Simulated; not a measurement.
# ZrB2Ru3, r2SCAN with spin-orbit coupling: a self-consistent calculation at fixed positions

Program: an electronic-structure code (development build), plane waves with its own PAW datasets. The cell is a known structure type with other elements put in, then strained and with its atoms displaced. It was generated, and needn't be a real material.

## Input

Lengths are in Å, energies in eV and positions fractional. Keys for the starting density, mixing and convergence are left out.

```yaml
crystal:
  lattice:
    - [5.180159, 0.019398, 0.011757]
    - [-2.57328, 4.508354, 0.013989]
    - [0.006495, 0.012674, 2.899609]
  atoms:
    - { symbol: Zr, position: [0.992573, 0.953594, 0.000145] }
    - { symbol: B, position: [0.321118, 0.623362, 0.009925] }
    - { symbol: B, position: [0.666359, 0.356631, 0.03306] }
    - { symbol: Ru, position: [0.508366, 0.038366, 0.517824], spin: 2, spin_axis: [0.00224, 0.00437, 0.99999] }
    - { symbol: Ru, position: [0.506589, 0.526377, 0.540518], spin: 2, spin_axis: [0.00224, 0.00437, 0.99999] }
    - { symbol: Ru, position: [0.952904, 0.442559, 0.539472], spin: 2, spin_axis: [0.00224, 0.00437, 0.99999] }
kpoints:
  mp_grid: { grid: [4, 4, 6], shift: [0.0, 0.5, 0.0] }
magnetization:
  noncollinear: true
  spin_orbit: true
scf:
  occupations: { method: fermi_dirac }
hamiltonian:
  pseudopotentials: { kind: paw_fr }
  xc: r2scan
basis:
  ecutwfc: 500
```

## Result

- Free energy: -22155.8070 eV per cell, -3692.6345 eV per atom (its zero depends on the PAW datasets)
- Energy extrapolated to zero smearing: -22155.7581 eV per cell
- Valence electrons: 66
- k-points at the start of the run: 96
- Spin: spinor wavefunctions, with every site's spin moment under 0.01 μB

Electrons near each atom are the smooth valence density's integral over a sphere (radii in Å: Zr 1.40, B 1.15, Ru 1.40). The spheres may overlap, only waves up to 11 Å⁻¹ are summed, and the values aren't ionic charges.

| Atom | Electrons |
|---|---|
| Zr 1 | 10.19 |
| B 2 | 3.53 |
| B 3 | 4.03 |
| Ru 4 | 16.05 |
| Ru 5 | 16.31 |
| Ru 6 | 16.27 |

Long-wave Fourier components of the smooth valence density, as its integral over the cell times exp(-iG·r), in electrons:

| h k l | d, Å | Re | Im |
|---|---|---|---|
| 0 1 0 | 4.518 | -6.71 | -3.13 |
| 1 0 0 | 4.508 | -6.69 | 5.22 |
| 1 -1 0 | 4.480 | -5.69 | -2.06 |
| 0 0 1 | 2.900 | -19.2 | 5.39 |
| 1 1 0 | 2.612 | 0.23 | -2.54 |
| 1 -2 0 | 2.595 | -1.80 | -12.1 |
| 2 -1 0 | 2.590 | -1.32 | -2.49 |
| 0 1 1 | 2.450 | 10.4 | 1.74 |
| 1 0 1 | 2.448 | 11.0 | -3.62 |
| 1 -1 -1 | 2.435 | 11.5 | -0.33 |
| 1 -1 1 | 2.434 | 10.8 | -1.73 |
| 0 1 -1 | 2.430 | 9.42 | 7.14 |
| 1 0 -1 | 2.430 | 12.0 | -1.86 |
| 0 2 0 | 2.259 | 21.0 | 1.23 |

This state isn't known to be the ground state.
